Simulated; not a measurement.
# Ag2I2InNHo3, a composed functional: a self-consistent calculation at fixed positions

Program: an electronic-structure code (development build), plane waves with its own PAW datasets. The cell is a stack of two films. It was generated, and needn't be a real material.

## Input

Lengths are in Å, energies in eV and positions fractional. Keys for the starting density, mixing and convergence are left out.

```yaml
crystal:
  lattice:
    - [4.639656, -0.000122, 0.000235]
    - [-0.000186, 7.073098, 0.000399]
    - [0.000389, 0.000433, 7.687635]
  atoms:
    - { symbol: Ag, position: [0.072241, 0.641051, 0.340186] }
    - { symbol: Ag, position: [0.558098, 0.165539, 0.174845] }
    - { symbol: I, position: [0.055424, 0.283566, 0.364439] }
    - { symbol: I, position: [0.560171, 0.743144, 0.171258] }
    - { symbol: In, position: [0.235394, 0.112276, 0.862761] }
    - { symbol: "N", position: [0.699198, 0.599394, 0.855711] }
    - { symbol: Ho, position: [0.242509, 0.606083, 0.888678] }
    - { symbol: Ho, position: [0.685265, 0.842056, 0.654849] }
    - { symbol: Ho, position: [0.701652, 0.372451, 0.670367] }
kpoints:
  mp_grid: { grid: [4, 3, 3], shift: [0.5, 0.0, 0.0] }
magnetization:
  spin_polarized: false
scf:
  occupations: { method: fermi_dirac }
  lower_state_search: "off"
hamiltonian:
  pseudopotentials: { kind: paw }
  xc: { exchange: pbe, correlation: pbe }
basis:
  ecutwfc: 420
```

## Result

- Free energy: -70141.3301 eV per cell, -7793.4811 eV per atom (its zero depends on the PAW datasets)
- Energy extrapolated to zero smearing: -70140.3340 eV per cell
- Valence electrons: 153
- k-points at the start of the run: 18
- Spin: not polarised

Electrons near each atom are the smooth valence density's integral over a sphere (radii in Å: Ag 1.40, I 1.40, In 1.40, N 1.02, Ho 1.40). The spheres may overlap, only waves up to 11 Å⁻¹ are summed, and the values aren't ionic charges.

| Atom | Electrons |
|---|---|
| Ag 1 | 18.14 |
| Ag 2 | 17.96 |
| I 3 | 15.20 |
| I 4 | 15.17 |
| In 5 | 11.44 |
| N 6 | 4.87 |
| Ho 7 | 19.16 |
| Ho 8 | 18.97 |
| Ho 9 | 19.13 |

Long-wave Fourier components of the smooth valence density, as its integral over the cell times exp(-iG·r), in electrons:

| h k l | d, Å | Re | Im |
|---|---|---|---|
| 0 0 1 | 7.688 | 1.08 | 2.11 |
| 0 1 0 | 7.073 | -18.9 | 8.06 |
| 0 1 1 | 5.205 | -1.02 | 1.08 |
| 0 1 -1 | 5.205 | 8.73 | 10.0 |
| 1 0 0 | 4.640 | -11.9 | 7.99 |
| 1 0 1 | 3.973 | -31.8 | -27.1 |
| 1 0 -1 | 3.972 | -9.47 | -13.5 |
| 1 -1 0 | 3.880 | -17.4 | 10.1 |
| 1 1 0 | 3.879 | -14.9 | 3.86 |
| 0 0 2 | 3.844 | -37.1 | 4.00 |
| 0 2 0 | 3.537 | -32.0 | -20.4 |
| 1 1 1 | 3.464 | 18.6 | 17.5 |
| 1 -1 1 | 3.464 | 5.50 | 15.8 |
| 1 -1 -1 | 3.463 | -4.93 | -17.1 |

This state isn't known to be the ground state.
